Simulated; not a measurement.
# ScB12, PBE: a self-consistent calculation at fixed positions

Program: an electronic-structure code (development build), plane waves with its own PAW datasets. The cell is strained, with displaced atoms. It was generated, and needn't be a real material.

## Input

Lengths are in Å, energies in eV and positions fractional. Keys for the starting density, mixing and convergence are left out.

```yaml
crystal:
  lattice:
    - [-0.014872, 3.710077, 3.721762]
    - [3.699575, 0.051582, 3.655308]
    - [3.844339, 3.788386, -0.093182]
  atoms:
    - { symbol: Sc, position: [0.013164, 0.011087, 0.988525] }
    - { symbol: B, position: [0.871737, 0.486514, 0.480719] }
    - { symbol: B, position: [0.857634, 0.494933, 0.174578] }
    - { symbol: B, position: [0.481344, 0.839917, 0.167216] }
    - { symbol: B, position: [0.474048, 0.850985, 0.505338] }
    - { symbol: B, position: [0.128142, 0.538402, 0.497798] }
    - { symbol: B, position: [0.514565, 0.141956, 0.517849] }
    - { symbol: B, position: [0.531809, 0.178073, 0.809497] }
    - { symbol: B, position: [0.17318, 0.499921, 0.837713] }
    - { symbol: B, position: [0.19277, 0.845312, 0.499057] }
    - { symbol: B, position: [0.498917, 0.489797, 0.828316] }
    - { symbol: B, position: [0.506988, 0.468787, 0.180252] }
    - { symbol: B, position: [0.814656, 0.160049, 0.489841] }
kpoints:
  mp_grid: { grid: [4, 4, 4], shift: [0.5, 0.0, 0.0] }
magnetization:
  spin_polarized: false
scf:
  occupations: { method: fermi_dirac }
  lower_state_search: "off"
hamiltonian:
  pseudopotentials: { kind: paw }
  xc: pbe
basis:
  ecutwfc: 420
```

## Result

- Free energy: -4006.2683 eV per cell, -308.1745 eV per atom (its zero depends on the PAW datasets)
- Energy extrapolated to zero smearing: -4006.2373 eV per cell
- Valence electrons: 47
- k-points at the start of the run: 32
- Spin: not polarised

Electrons near each atom are the smooth valence density's integral over a sphere (radii in Å: Sc 1.40, B 1.15). The spheres may overlap, only waves up to 11 Å⁻¹ are summed, and the values aren't ionic charges.

| Atom | Electrons |
|---|---|
| Sc 1 | 9.52 |
| B 2 | 3.44 |
| B 3 | 3.38 |
| B 4 | 3.23 |
| B 5 | 3.59 |
| B 6 | 3.33 |
| B 7 | 3.63 |
| B 8 | 3.64 |
| B 9 | 3.40 |
| B 10 | 3.66 |
| B 11 | 3.49 |
| B 12 | 3.16 |
| B 13 | 3.64 |

Long-wave Fourier components of the smooth valence density, as its integral over the cell times exp(-iG·r), in electrons:

| h k l | d, Å | Re | Im |
|---|---|---|---|
| 0 0 1 | 4.446 | 1.29 | 0.52 |
| 1 0 0 | 4.324 | 2.34 | -0.83 |
| 1 1 1 | 4.302 | 1.89 | 0.11 |
| 0 1 0 | 4.224 | 2.60 | -0.95 |
| 0 1 1 | 3.775 | 6.63 | -0.05 |
| 1 1 0 | 3.733 | 7.31 | -0.52 |
| 1 0 1 | 3.722 | 7.24 | -0.92 |
| 1 0 -1 | 2.712 | 2.47 | -0.19 |
| 1 1 2 | 2.697 | 2.23 | 0.08 |
| 0 1 -1 | 2.643 | 1.80 | -1.30 |
| 2 1 1 | 2.627 | 3.64 | -0.85 |
| 1 -1 0 | 2.606 | 0.43 | -0.54 |
| 1 2 1 | 2.600 | 2.22 | -1.17 |
| 0 1 2 | 2.322 | 7.79 | 0.26 |

This state isn't known to be the ground state.
